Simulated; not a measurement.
# Ca4O6Cu2, PBE +U: a self-consistent calculation at fixed positions

Program: an electronic-structure code (development build), plane waves with its own PAW datasets. The cell matches entry 1525978 of the Crystallography Open Database, at 0.973 times its volume per atom.

## Input

Lengths are in Å, energies in eV and positions fractional. Keys for the starting density, mixing and convergence are left out.

```yaml
crystal:
  lattice:
    - [0.0, 3.72893971, 0.0]
    - [6.0596509, -1.86446986, 1.61128248]
    - [-12.11930181, 0.0, 3.22256496]
  atoms:
    - { symbol: Ca, position: [0.0805, 0.161, 0.4195] }
    - { symbol: Ca, position: [0.5805, 0.161, 0.9195] }
    - { symbol: Ca, position: [0.4195, 0.839, 0.0805] }
    - { symbol: Ca, position: [0.9195, 0.839, 0.5805] }
    - { symbol: O, position: [0.0, 0.0, 0.0] }
    - { symbol: O, position: [0.5, 0.0, 0.5] }
    - { symbol: Cu, position: [0.0, 0.0, 0.5] }
    - { symbol: Cu, position: [0.5, 0.0, 0.0] }
    - { symbol: O, position: [0.1695, 0.339, 0.3305] }
    - { symbol: O, position: [0.6695, 0.339, 0.8305] }
    - { symbol: O, position: [0.3305, 0.661, 0.1695] }
    - { symbol: O, position: [0.8305, 0.661, 0.6695] }
kpoints:
  mp_grid: { grid: [6, 6, 3], shift: [0.0, 0.5, 0.0] }
magnetization:
  spin_polarized: true
scf:
  occupations: { method: fermi_dirac }
hamiltonian:
  pseudopotentials: { kind: paw }
  xc: pbe
  hubbard:
    projectors: all-electron-ortho-atomic
    sites: [{ species: Cu, l: d, u: 5.54, j: 0.76 }]
basis:
  ecutwfc: 420
```

## Result

- Free energy: -23914.3361 eV per cell, -1992.8613 eV per atom (its zero depends on the PAW datasets)
- Energy extrapolated to zero smearing: -23914.2499 eV per cell
- Valence electrons: 114
- k-points at the start of the run: 33
- Spin: collinear
- Total spin moment of the cell: about 2.0 μB

Electrons near each atom are the smooth valence density's integral over a sphere (radii in Å: Ca 1.40, O 0.95, Cu 1.40). The spheres may overlap, only waves up to 11 Å⁻¹ are summed, and the values aren't ionic charges. The spin moments are the program's own, from other spheres that don't overlap.

| Atom | Electrons | Spin moment, μB |
|---|---|---|
| Ca 1 | 9.29 | 0.00 |
| Ca 2 | 9.29 | 0.00 |
| Ca 3 | 9.29 | 0.00 |
| Ca 4 | 9.29 | 0.00 |
| O 5 | 5.56 | 0.47 |
| O 6 | 5.56 | 0.47 |
| Cu 7 | 19.98 | 0.04 |
| Cu 8 | 19.98 | 0.04 |
| O 9 | 5.60 | 0.22 |
| O 10 | 5.60 | 0.22 |
| O 11 | 5.60 | 0.22 |
| O 12 | 5.60 | 0.22 |

Long-wave Fourier components of the smooth valence density, as its integral over the cell times exp(-iG·r), in electrons:

| h k l | d, Å | Re | Im |
|---|---|---|---|
| 0 1 -2 | 6.060 | 21.8 | 0.00 |
| 1 0 -1 | 3.564 | -24.3 | 0.00 |
| 1 -1 1 | 3.564 | -24.3 | 0.00 |
| 0 0 2 | 3.114 | 41.3 | 0.00 |
| 0 1 0 | 3.114 | 41.3 | 0.00 |
| 0 2 -4 | 3.030 | 12.7 | 0.00 |
| 1 -2 3 | 2.740 | -15.7 | 0.00 |
| 1 1 -3 | 2.740 | -15.7 | 0.00 |
| 0 1 -4 | 2.519 | 30.9 | 0.00 |
| 0 2 -2 | 2.519 | 30.9 | 0.00 |
| 1 0 1 | 2.438 | -53.0 | 0.00 |
| 1 -1 -1 | 2.438 | -53.0 | 0.00 |
| 1 -1 3 | 2.262 | -4.56 | 0.00 |
| 1 0 -3 | 2.262 | -4.56 | 0.00 |

This state isn't known to be the ground state.
